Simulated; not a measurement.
# Fe2O2, PBEsol +U: a self-consistent calculation at fixed positions

Program: an electronic-structure code (development build), plane waves with its own PAW datasets. The cell is a known structure type with other elements put in, at an estimated volume. It was generated, and needn't be a real material.

## Input

Lengths are in Å, energies in eV and positions fractional. Keys for the starting density, mixing and convergence are left out.

```yaml
crystal:
  lattice:
    - [4.34688692, 2.17344346, 2.17344346]
    - [2.17344346, 4.34688692, 2.17344346]
    - [2.17344346, 2.17344346, 4.34688692]
  symmetry: { detect: false, time_reversal: true }
  atoms:
    - { symbol: Fe, position: [0.0, 0.0, 0.0], spin: 4.0 }
    - { symbol: Fe, position: [0.5, 0.5, 0.5], spin: -4.0 }
    - { symbol: O, position: [0.25, 0.25, 0.25] }
    - { symbol: O, position: [0.75, 0.75, 0.75] }
kpoints:
  mp_grid: { grid: [7, 7, 7], shift: [0.5, 0.5, 0.5] }
magnetization:
  spin_polarized: true
scf:
  occupations: { method: gaussian, width: 0.0129 }
hamiltonian:
  pseudopotentials: { kind: paw }
  xc: pbesol
  hubbard:
    projectors: all-electron-ortho-atomic
    sites: [{ species: Fe, l: d, u_eff: 6.85 }]
basis:
  ecutwfc: 420
```

## Result

- Free energy: -10014.4182 eV per cell, -2503.6045 eV per atom (its zero depends on the PAW datasets)
- Energy extrapolated to zero smearing: -10014.4182 eV per cell
- Valence electrons: 44
- k-points at the start of the run: 172
- Spin: collinear
- Total spin moment of the cell: about 0.0 μB

Electrons near each atom are the smooth valence density's integral over a sphere (radii in Å: Fe 1.40, O 0.95). The spheres may overlap, only waves up to 11 Å⁻¹ are summed, and the values aren't ionic charges. The spin moments are the program's own, from other spheres that don't overlap.

| Atom | Electrons | Spin moment, μB |
|---|---|---|
| Fe 1 | 15.36 | 3.49 |
| Fe 2 | 15.36 | -3.49 |
| O 3 | 5.72 | 0.00 |
| O 4 | 5.72 | 0.00 |

Long-wave Fourier components of the smooth valence density, as its integral over the cell times exp(-iG·r), in electrons:

| h k l | d, Å | Re | Im |
|---|---|---|---|
| 1 0 1 | 2.510 | 12.3 | 0.00 |
| 0 1 1 | 2.510 | 12.4 | 0.00 |
| 1 1 0 | 2.510 | 12.4 | 0.00 |
| 2 2 2 | 2.510 | 12.6 | 0.00 |
| 1 1 2 | 2.173 | 24.9 | 0.00 |
| 1 2 1 | 2.173 | 24.9 | 0.00 |
| 2 1 1 | 2.173 | 24.9 | 0.00 |
| 1 2 2 | 1.994 | 0.21 | 0.00 |
| 2 2 1 | 1.994 | -0.21 | 0.00 |
| 2 2 3 | 1.673 | 0.27 | 0.00 |
| 3 2 2 | 1.673 | -0.27 | 0.00 |
| 0 1 -1 | 1.537 | 16.0 | 0.00 |
| 1 -1 0 | 1.537 | 16.0 | 0.00 |
| 2 3 3 | 1.537 | 16.4 | 0.00 |

This state isn't known to be the ground state.
